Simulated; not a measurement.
# Nd4Au2As4Cl, r2SCAN: a self-consistent calculation at fixed positions

Program: an electronic-structure code (development build), plane waves with its own PAW datasets. The cell is a crystal's, with a point defect. It was generated, and needn't be a real material.

## Input

Lengths are in Å, energies in eV and positions fractional. Keys for the starting density, mixing and convergence are left out.

```yaml
crystal:
  lattice:
    - [0.004428, 4.499753, -0.00509]
    - [8.000472, -2.241976, 0.038454]
    - [-1.095704, 2.257852, -7.961958]
  atoms:
    - { symbol: Nd, position: [0.138966, 0.950587, 0.682074] }
    - { symbol: Nd, position: [0.867473, 0.047632, 0.309391] }
    - { symbol: Nd, position: [0.173514, 0.614958, 0.269177] }
    - { symbol: Nd, position: [0.839363, 0.389885, 0.734016] }
    - { symbol: Au, position: [0.407849, 0.702911, 0.871272] }
    - { symbol: Au, position: [0.585345, 0.307466, 0.12865] }
    - { symbol: As, position: [0.151461, 0.272733, 0.975667] }
    - { symbol: As, position: [0.86255, 0.737624, 0.037651] }
    - { symbol: As, position: [0.562169, 0.643296, 0.533146] }
    - { symbol: As, position: [0.456114, 0.352035, 0.453108] }
    - { symbol: Cl, position: [0.296229, 0.926269, 0.361497] }
kpoints:
  mp_grid: { grid: [4, 3, 3], shift: [0.0, 0.5, 0.0] }
magnetization:
  spin_polarized: false
scf:
  occupations: { method: fermi_dirac }
  lower_state_search: standard
hamiltonian:
  pseudopotentials: { kind: paw }
  xc: r2scan
total_charge: -1
basis:
  ecutwfc: 500
```

## Result

- Free energy: -76237.5906 eV per cell, -6930.6901 eV per atom (its zero depends on the PAW datasets)
- Energy extrapolated to zero smearing: -76236.8660 eV per cell
- Valence electrons: 162
- k-points at the start of the run: 19
- Spin: not polarised

Electrons near each atom are the smooth valence density's integral over a sphere (radii in Å: Nd 1.40, Au 1.40, As 1.40, Cl 1.28). The spheres may overlap, only waves up to 11 Å⁻¹ are summed, and the values aren't ionic charges.

| Atom | Electrons |
|---|---|
| Nd 1 | 11.53 |
| Nd 2 | 11.67 |
| Nd 3 | 11.61 |
| Nd 4 | 11.48 |
| Au 5 | 17.92 |
| Au 6 | 17.97 |
| As 7 | 14.19 |
| As 8 | 14.16 |
| As 9 | 14.23 |
| As 10 | 14.25 |
| Cl 11 | 6.64 |

Long-wave Fourier components of the smooth valence density, as its integral over the cell times exp(-iG·r), in electrons:

| h k l | d, Å | Re | Im |
|---|---|---|---|
| 0 0 1 | 7.954 | 8.46 | -7.37 |
| 0 1 0 | 7.923 | -21.2 | 3.45 |
| 0 1 -1 | 6.057 | 8.29 | 1.22 |
| 0 1 1 | 5.255 | -16.4 | -4.78 |
| 1 -1 1 | 4.218 | -14.5 | 3.01 |
| 1 0 0 | 4.218 | -13.2 | -5.07 |
| 1 0 1 | 4.141 | 20.9 | 2.82 |
| 1 -1 0 | 4.132 | 17.5 | -5.14 |
| 0 0 2 | 3.977 | 11.3 | 4.16 |
| 0 2 0 | 3.961 | -31.8 | 6.50 |
| 0 1 -2 | 3.774 | -3.84 | -3.41 |
| 0 2 -1 | 3.764 | -33.1 | 1.67 |
| 1 -1 2 | 3.421 | 7.31 | -5.11 |
| 1 1 0 | 3.416 | 25.0 | -3.31 |

This state isn't known to be the ground state.
